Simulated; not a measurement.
# I6Si2, PBE0: a self-consistent calculation at fixed positions

Program: an electronic-structure code (development build), plane waves with its own PAW datasets. The cell is a known structure type with other elements put in, at an estimated volume. It was generated, and needn't be a real material.

## Input

Lengths are in Å, energies in eV and positions fractional. Keys for the starting density, mixing and convergence are left out.

```yaml
crystal:
  lattice:
    - [7.199633, 0.0, 0.0]
    - [-3.599817, 6.235068, 0.0]
    - [0.0, 0.0, 7.672752]
  atoms:
    - { symbol: I, position: [0.03, 0.37, 0.25] }
    - { symbol: I, position: [0.66, 0.03, 0.75] }
    - { symbol: I, position: [0.63, 0.66, 0.25] }
    - { symbol: I, position: [0.97, 0.63, 0.75] }
    - { symbol: I, position: [0.34, 0.97, 0.25] }
    - { symbol: I, position: [0.37, 0.34, 0.75] }
    - { symbol: Si, position: [0.3333, 0.6667, 0.25] }
    - { symbol: Si, position: [0.6666, 0.3333, 0.75] }
kpoints:
  mp_grid: { grid: [2, 2, 1], shift: [0, 0, 0] }
magnetization:
  spin_polarized: false
scf:
  occupations: { method: fermi_dirac }
hamiltonian:
  pseudopotentials: { kind: paw }
  xc: pbe0
basis:
  ecutwfc: 420
```

## Result

The hybrid ran on the mesh above. Its free energy and density were then corrected to a 3×3×3 mesh, by adding the change that a PBE run showed between the two meshes.

- Free energy: -46368.1765 eV per cell, -5796.0221 eV per atom (its zero depends on the PAW datasets)
- Valence electrons: 110
- k-points at the start of the run: 4
- Spin: not polarised

Electrons near each atom are the smooth valence density's integral over a sphere (radii in Å: I 1.40, Si 1.40). The spheres may overlap, only waves up to 11 Å⁻¹ are summed, and the values aren't ionic charges.

| Atom | Electrons |
|---|---|
| I 1 | 15.29 |
| I 2 | 15.29 |
| I 3 | 15.29 |
| I 4 | 15.29 |
| I 5 | 15.29 |
| I 6 | 15.29 |
| Si 7 | 4.43 |
| Si 8 | 4.43 |

Long-wave Fourier components of the smooth valence density, as its integral over the cell times exp(-iG·r), in electrons:

| h k l | d, Å | Re | Im |
|---|---|---|---|
| 0 1 0 | 6.235 | -10.0 | 0.00 |
| 1 -1 0 | 6.235 | -10.0 | 0.00 |
| 1 0 0 | 6.235 | -10.0 | 0.00 |
| 0 1 1 | 4.839 | 12.4 | 0.00 |
| 0 1 -1 | 4.839 | -12.4 | 0.00 |
| 1 -1 1 | 4.839 | 12.4 | 0.00 |
| 1 -1 -1 | 4.839 | -12.4 | 0.00 |
| 1 0 1 | 4.839 | -12.4 | 0.00 |
| 1 0 -1 | 4.839 | 12.4 | 0.00 |
| 0 0 2 | 3.836 | -75.6 | 0.00 |
| 1 -2 0 | 3.600 | -29.9 | 0.00 |
| 1 1 0 | 3.600 | -29.9 | 0.00 |
| 2 -1 0 | 3.600 | -29.9 | 0.00 |
| 0 1 2 | 3.267 | 6.45 | 0.00 |

This state isn't known to be the ground state.
